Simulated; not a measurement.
# Ti2S2, r2SCAN with spin-orbit coupling: a self-consistent calculation at fixed positions

Program: an electronic-structure code (development build), plane waves with its own PAW datasets. The cell is strained, with displaced atoms. It was generated, and needn't be a real material.

## Input

Lengths are in Å, energies in eV and positions fractional. Keys for the starting density, mixing and convergence are left out.

```yaml
crystal:
  lattice:
    - [1.765482, 2.834588, 0.012358]
    - [-1.616504, 2.748575, 0.013402]
    - [-0.002037, 0.029025, 6.341791]
  atoms:
    - { symbol: Ti, position: [0.034333, 0.007529, 0.014739], spin: 1, spin_axis: [-0.00032, 0.00458, 0.99999] }
    - { symbol: Ti, position: [0.01345, 0.009259, 0.50749], spin: 1, spin_axis: [-0.00032, 0.00458, 0.99999] }
    - { symbol: S, position: [0.361319, 0.311348, 0.255386] }
    - { symbol: S, position: [0.655835, 0.70409, 0.756072] }
kpoints:
  mp_grid: { grid: [6, 6, 3], shift: [0.0, 0.5, 0.0] }
magnetization:
  noncollinear: true
  spin_orbit: true
scf:
  occupations: { method: fermi_dirac }
hamiltonian:
  pseudopotentials: { kind: paw_fr }
  xc: r2scan
basis:
  ecutwfc: 500
```

## Result

- Free energy: -6824.4778 eV per cell, -1706.1194 eV per atom (its zero depends on the PAW datasets)
- Energy extrapolated to zero smearing: -6824.4388 eV per cell
- Valence electrons: 36
- k-points at the start of the run: 108
- Spin: spinor wavefunctions, with every site's spin moment under 0.01 μB

Electrons near each atom are the smooth valence density's integral over a sphere (radii in Å: Ti 1.40, S 1.32). The spheres may overlap, only waves up to 11 Å⁻¹ are summed, and the values aren't ionic charges.

| Atom | Electrons |
|---|---|
| Ti 1 | 11.12 |
| Ti 2 | 11.11 |
| S 3 | 5.72 |
| S 4 | 5.66 |

Long-wave Fourier components of the smooth valence density, as the integral over the cell of the density times exp(-iG·r), in electrons:

| h k l | d, Å | Re | Im |
|---|---|---|---|
| 0 0 1 | 6.342 | -0.01 | -0.48 |
| 0 0 2 | 3.171 | 9.27 | -1.73 |
| 1 0 0 | 2.959 | 11.2 | -2.00 |
| 0 1 0 | 2.825 | 12.3 | -0.66 |
| 1 1 0 | 2.789 | 10.8 | -2.51 |
| 1 0 1 | 2.685 | -3.67 | -0.87 |
| 1 0 -1 | 2.677 | 3.34 | -0.62 |
| 0 1 1 | 2.586 | -3.70 | 0.08 |
| 0 1 -1 | 2.575 | 3.63 | 0.32 |
| 1 1 1 | 2.562 | 2.82 | -1.44 |
| 1 1 -1 | 2.544 | -3.14 | -0.28 |
| 1 0 2 | 2.168 | 11.5 | -3.19 |
| 1 0 -2 | 2.159 | 11.9 | -0.08 |
| 0 1 2 | 2.115 | 10.8 | -2.05 |

This state isn't known to be the ground state.
